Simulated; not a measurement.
# K2Er2S3Se, r2SCAN: a self-consistent calculation at fixed positions

Program: an electronic-structure code (development build), plane waves with its own PAW datasets. The cell is a crystal's, with a point defect. It was generated, and needn't be a real material.

## Input

Lengths are in Å, energies in eV and positions fractional. Keys for the starting density, mixing and convergence are left out.

```yaml
crystal:
  lattice:
    - [5.925329, 3.400983, 0.00507]
    - [-1.982224, 3.413305, 0.026303]
    - [1.955733, 1.177904, 7.154858]
  atoms:
    - { symbol: K, position: [0.994704, 0.987688, 0.01467] }
    - { symbol: K, position: [0.460629, 0.546218, 0.993568] }
    - { symbol: Er, position: [0.983218, 0.498559, 0.487553] }
    - { symbol: Er, position: [0.506694, 0.062939, 0.477459] }
    - { symbol: S, position: [0.270292, 0.488626, 0.71314] }
    - { symbol: S, position: [0.797081, 0.96272, 0.687887] }
    - { symbol: Se, position: [0.254313, 0.969991, 0.284617] }
    - { symbol: S, position: [0.76296, 0.501663, 0.29209] }
kpoints:
  mp_grid: { grid: [3, 5, 3], shift: [0.5, 0.5, 0.0] }
magnetization:
  spin_polarized: false
scf:
  occupations: { method: fermi_dirac }
  lower_state_search: standard
hamiltonian:
  pseudopotentials: { kind: paw }
  xc: r2scan
total_charge: -1
basis:
  ecutwfc: 500
```

## Result

- Free energy: -35479.4800 eV per cell, -4434.9350 eV per atom (its zero depends on the PAW datasets)
- Energy extrapolated to zero smearing: -35479.0954 eV per cell
- Valence electrons: 97
- k-points at the start of the run: 23
- Spin: not polarised

Electrons near each atom are the smooth valence density's integral over a sphere (radii in Å: K 1.40, Er 1.40, S 1.32, Se 1.40). The spheres may overlap, only waves up to 11 Å⁻¹ are summed, and the values aren't ionic charges.

| Atom | Electrons |
|---|---|
| K 1 | 7.94 |
| K 2 | 7.97 |
| Er 3 | 20.25 |
| Er 4 | 20.13 |
| S 5 | 5.45 |
| S 6 | 5.52 |
| Se 7 | 15.39 |
| S 8 | 5.63 |

Long-wave Fourier components of the smooth valence density, as its integral over the cell times exp(-iG·r), in electrons:

| h k l | d, Å | Re | Im |
|---|---|---|---|
| 0 0 1 | 7.153 | -32.0 | -14.3 |
| 1 0 0 | 6.507 | 1.04 | -8.50 |
| 1 0 1 | 5.767 | -8.77 | -2.29 |
| 1 0 -1 | 4.216 | 7.92 | -3.61 |
| 0 1 0 | 3.947 | 7.49 | -1.34 |
| 1 0 2 | 3.637 | 4.09 | 5.88 |
| 0 0 2 | 3.576 | 22.9 | 9.28 |
| 0 1 1 | 3.475 | 0.22 | -2.54 |
| 0 1 -1 | 3.436 | -1.45 | 17.5 |
| 1 -1 0 | 3.388 | -20.2 | -13.1 |
| 2 0 1 | 3.374 | -16.3 | 5.24 |
| 1 1 0 | 3.361 | -16.5 | -3.22 |
| 1 1 1 | 3.261 | 20.0 | -1.27 |
| 2 0 0 | 3.253 | 20.1 | 8.55 |

This state isn't known to be the ground state.
